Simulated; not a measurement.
# Ge8Rh8Ir4, PBE: a self-consistent calculation at fixed positions

Program: an electronic-structure code (development build), plane waves with its own PAW datasets. The cell is a known structure type with other elements put in, then strained and with its atoms displaced. It was generated, and needn't be a real material.

## Input

Lengths are in Å, energies in eV and positions fractional. Keys for the starting density, mixing and convergence are left out.

```yaml
crystal:
  lattice:
    - [0.135894, 7.760325, -0.1711]
    - [7.557353, 0.135894, -0.038783]
    - [1.879569, -1.799326, -4.783841]
  atoms:
    - { symbol: Ge, position: [0.301545, 0.191046, 0.224682] }
    - { symbol: Ge, position: [0.307508, 0.702615, 0.229842] }
    - { symbol: Ge, position: [0.80914, 0.184409, 0.250762] }
    - { symbol: Ge, position: [0.815494, 0.696344, 0.229962] }
    - { symbol: Ge, position: [0.198106, 0.31018, 0.746524] }
    - { symbol: Ge, position: [0.19233, 0.807978, 0.764546] }
    - { symbol: Ge, position: [0.685618, 0.312577, 0.755414] }
    - { symbol: Ge, position: [0.685258, 0.801837, 0.754734] }
    - { symbol: Rh, position: [0.622593, 0.117407, 0.502881] }
    - { symbol: Rh, position: [0.624443, 0.631085, 0.515919] }
    - { symbol: Rh, position: [0.119725, 0.126654, 0.505768] }
    - { symbol: Rh, position: [0.123727, 0.637128, 0.498083] }
    - { symbol: Rh, position: [0.881721, 0.366775, 0.519288] }
    - { symbol: Rh, position: [0.875891, 0.871585, 0.504774] }
    - { symbol: Rh, position: [0.380304, 0.371139, 0.504356] }
    - { symbol: Rh, position: [0.370716, 0.875628, 0.496818] }
    - { symbol: Ir, position: [0.000283, 0.004452, 0.989988] }
    - { symbol: Ir, position: [0.004954, 0.497451, 0.995113] }
    - { symbol: Ir, position: [0.503123, 0.989835, 0.014185] }
    - { symbol: Ir, position: [0.499302, 0.507049, 0.991604] }
kpoints:
  mp_grid: { grid: [3, 3, 4], shift: [0.0, 0.0, 0.5] }
magnetization:
  spin_polarized: false
scf:
  occupations: { method: fermi_dirac }
hamiltonian:
  pseudopotentials: { kind: paw }
  xc: pbe
basis:
  ecutwfc: 420
```

## Result

- Free energy: -133317.3677 eV per cell, -6665.8684 eV per atom (its zero depends on the PAW datasets)
- Energy extrapolated to zero smearing: -133317.1246 eV per cell
- Valence electrons: 316
- k-points at the start of the run: 18
- Spin: not polarised

Electrons near each atom are the smooth valence density's integral over a sphere (radii in Å: Ge 1.40, Rh 1.40, Ir 1.40). The spheres may overlap, only waves up to 11 Å⁻¹ are summed, and the values aren't ionic charges.

| Atom | Electrons |
|---|---|
| Ge 1 | 13.82 |
| Ge 2 | 13.95 |
| Ge 3 | 13.98 |
| Ge 4 | 13.79 |
| Ge 5 | 14.17 |
| Ge 6 | 14.13 |
| Ge 7 | 14.00 |
| Ge 8 | 14.32 |
| Rh 9 | 16.88 |
| Rh 10 | 17.00 |
| Rh 11 | 16.94 |
| Rh 12 | 16.91 |
| Rh 13 | 16.84 |
| Rh 14 | 16.96 |
| Rh 15 | 16.89 |
| Rh 16 | 16.98 |
| Ir 17 | 15.70 |
| Ir 18 | 15.68 |
| Ir 19 | 15.68 |
| Ir 20 | 15.68 |

Long-wave Fourier components of the smooth valence density, as its integral over the cell times exp(-iG·r), in electrons:

| h k l | d, Å | Re | Im |
|---|---|---|---|
| 1 0 0 | 7.302 | 0.40 | -1.51 |
| 0 1 0 | 7.010 | 3.13 | 3.02 |
| 1 1 0 | 5.507 | 0.35 | -1.64 |
| 0 1 1 | 4.913 | -0.75 | -3.42 |
| 1 0 -1 | 4.840 | 0.96 | -1.71 |
| 0 0 1 | 4.813 | -51.3 | 5.31 |
| 1 -1 0 | 4.702 | 0.84 | 2.17 |
| 1 -1 -1 | 4.608 | -0.25 | -4.02 |
| 1 1 1 | 3.694 | 1.72 | 0.48 |
| 2 0 0 | 3.651 | -13.1 | -1.68 |
| 1 1 -1 | 3.558 | -3.07 | -3.16 |
| 2 0 -1 | 3.542 | -17.4 | -0.32 |
| 0 2 1 | 3.527 | -9.66 | -0.92 |
| 1 0 1 | 3.510 | -2.73 | -1.95 |

This state isn't known to be the ground state.
